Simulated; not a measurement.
# Lu2Cu10, PBEsol: a self-consistent calculation at fixed positions

Program: an electronic-structure code (development build), plane waves with its own PAW datasets. The cell is a slab in vacuum. It was generated, and needn't be a real material.

## Input

Lengths are in Å, energies in eV and positions fractional. Keys for the starting density, mixing and convergence are left out.

```yaml
crystal:
  lattice:
    - [5.06288, 0.0, 0.0]
    - [2.475604, -4.292133, 0.0]
    - [0.0, 0.0, 17.827817]
  atoms:
    - { symbol: Lu, position: [0.217229, 0.220437, 0.117096] }
    - { symbol: Lu, position: [0.526447, 0.539361, 0.339367] }
    - { symbol: Cu, position: [0.694641, 0.701735, 0.037146] }
    - { symbol: Cu, position: [0.025991, 0.028828, 0.261391] }
    - { symbol: Cu, position: [0.713667, 0.145023, 0.026557] }
    - { symbol: Cu, position: [0.930851, 0.592588, 0.261989] }
    - { symbol: Cu, position: [0.766792, 0.9067, 0.159683] }
    - { symbol: Cu, position: [0.144035, 0.228133, 0.364151] }
    - { symbol: Cu, position: [0.200577, 0.73156, 0.05031] }
    - { symbol: Cu, position: [0.445315, 0.045945, 0.262208] }
    - { symbol: Cu, position: [0.527119, 0.543817, 0.197844] }
    - { symbol: Cu, position: [0.798654, 0.895898, 0.396413] }
kpoints:
  mp_grid: { grid: [4, 4, 1], shift: [0.0, 0.0, 0.0] }
magnetization:
  spin_polarized: false
scf:
  occupations: { method: fermi_dirac }
  lower_state_search: "off"
hamiltonian:
  pseudopotentials: { kind: paw }
  xc: pbesol
basis:
  ecutwfc: 420
```

## Result

- Free energy: -95106.1663 eV per cell, -7925.5139 eV per atom (its zero depends on the PAW datasets)
- Energy extrapolated to zero smearing: -95106.0777 eV per cell
- Valence electrons: 240
- k-points at the start of the run: 10
- Spin: not polarised

Electrons near each atom are the smooth valence density's integral over a sphere (radii in Å: Lu 1.40, Cu 1.40). The spheres may overlap, only waves up to 11 Å⁻¹ are summed, and the values aren't ionic charges.

| Atom | Electrons |
|---|---|
| Lu 1 | 22.94 |
| Lu 2 | 23.01 |
| Cu 3 | 18.58 |
| Cu 4 | 18.92 |
| Cu 5 | 18.49 |
| Cu 6 | 18.96 |
| Cu 7 | 18.86 |
| Cu 8 | 18.64 |
| Cu 9 | 18.52 |
| Cu 10 | 19.12 |
| Cu 11 | 18.55 |
| Cu 12 | 18.18 |

Long-wave Fourier components of the smooth valence density, as the integral over the cell of the density times exp(-iG·r), in electrons:

| h k l | d, Å | Re | Im |
|---|---|---|---|
| 0 0 1 | 17.828 | 44.6 | -166 |
| 0 0 2 | 8.914 | -33.8 | -11.1 |
| 0 0 3 | 5.943 | 48.9 | -21.4 |
| 0 0 4 | 4.457 | 6.01 | -41.6 |
| 1 0 0 | 4.386 | -3.88 | 20.1 |
| 1 1 0 | 4.336 | -15.1 | 0.75 |
| 0 1 0 | 4.292 | 18.9 | 12.8 |
| 1 0 1 | 4.259 | -0.88 | 7.42 |
| 1 0 -1 | 4.259 | -12.7 | 3.25 |
| 1 1 1 | 4.213 | -5.93 | 24.3 |
| 1 1 -1 | 4.213 | 10.3 | -5.73 |
| 0 1 1 | 4.173 | 10.1 | -0.54 |
| 0 1 -1 | 4.173 | 1.02 | 19.9 |
| 1 0 2 | 3.935 | -3.88 | 15.0 |

This state isn't known to be the ground state.
